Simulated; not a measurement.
# Mn2Co4Cs4, r2SCAN: a self-consistent calculation at fixed positions

Program: an electronic-structure code (development build), plane waves with its own PAW datasets. The cell is a known structure type with other elements put in, then strained and with its atoms displaced. It was generated, and needn't be a real material.

## Input

Lengths are in Å, energies in eV and positions fractional. Keys for the starting density, mixing and convergence are left out.

```yaml
crystal:
  lattice:
    - [0.044349, 0.009297, 6.253362]
    - [7.00938, 0.043859, 0.050354]
    - [3.523904, 6.79723, -3.091543]
  atoms:
    - { symbol: Mn, position: [0.249976, 0.962374, 0.014348] }
    - { symbol: Mn, position: [0.753231, 0.99322, 0.001513] }
    - { symbol: Co, position: [0.881302, 0.270088, 0.792645] }
    - { symbol: Co, position: [0.096862, 0.713741, 0.207893] }
    - { symbol: Co, position: [0.582072, 0.090575, 0.191007] }
    - { symbol: Co, position: [0.417492, 0.935337, 0.80102] }
    - { symbol: Cs, position: [0.135981, 0.189876, 0.280449] }
    - { symbol: Cs, position: [0.851301, 0.816724, 0.7008] }
    - { symbol: Cs, position: [0.368389, 0.498843, 0.689241] }
    - { symbol: Cs, position: [0.656559, 0.487938, 0.336799] }
kpoints:
  mp_grid: { grid: [3, 3, 3], shift: [0.5, 0.0, 0.5] }
magnetization:
  spin_polarized: false
scf:
  occupations: { method: fermi_dirac }
  lower_state_search: "off"
hamiltonian:
  pseudopotentials: { kind: paw }
  xc: r2scan
basis:
  ecutwfc: 500
```

## Result

- Free energy: -51061.6385 eV per cell, -5106.1638 eV per atom (its zero depends on the PAW datasets)
- Energy extrapolated to zero smearing: -51061.3450 eV per cell
- Valence electrons: 134
- k-points at the start of the run: 14
- Spin: not polarised

Electrons near each atom are the smooth valence density's integral over a sphere (radii in Å: Mn 1.40, Co 1.39, Cs 1.40). The spheres may overlap, only waves up to 11 Å⁻¹ are summed, and the values aren't ionic charges.

| Atom | Electrons |
|---|---|
| Mn 1 | 14.33 |
| Mn 2 | 14.39 |
| Co 3 | 16.37 |
| Co 4 | 16.45 |
| Co 5 | 16.31 |
| Co 6 | 16.39 |
| Cs 7 | 6.70 |
| Cs 8 | 6.70 |
| Cs 9 | 6.71 |
| Cs 10 | 6.71 |

Long-wave Fourier components of the smooth valence density, as its integral over the cell times exp(-iG·r), in electrons:

| h k l | d, Å | Re | Im |
|---|---|---|---|
| 0 0 1 | 6.779 | 37.4 | -0.81 |
| 0 1 1 | 6.258 | 43.6 | 3.34 |
| 0 1 0 | 6.195 | 41.1 | 0.58 |
| 1 0 0 | 5.684 | -2.47 | 2.57 |
| 1 0 -1 | 5.672 | 5.06 | 2.21 |
| 1 1 0 | 4.699 | 2.82 | 2.99 |
| 1 -1 -1 | 4.633 | 0.36 | -0.48 |
| 1 1 1 | 3.881 | 30.8 | 2.91 |
| 1 1 -1 | 3.844 | -31.8 | 0.82 |
| 1 -1 -2 | 3.836 | 33.4 | 1.24 |
| 0 1 2 | 3.820 | 20.5 | 2.13 |
| 1 -1 0 | 3.814 | -37.4 | -2.43 |
| 0 1 -1 | 3.777 | 26.2 | 0.71 |
| 1 0 1 | 3.668 | -6.54 | -2.65 |

This state isn't known to be the ground state.
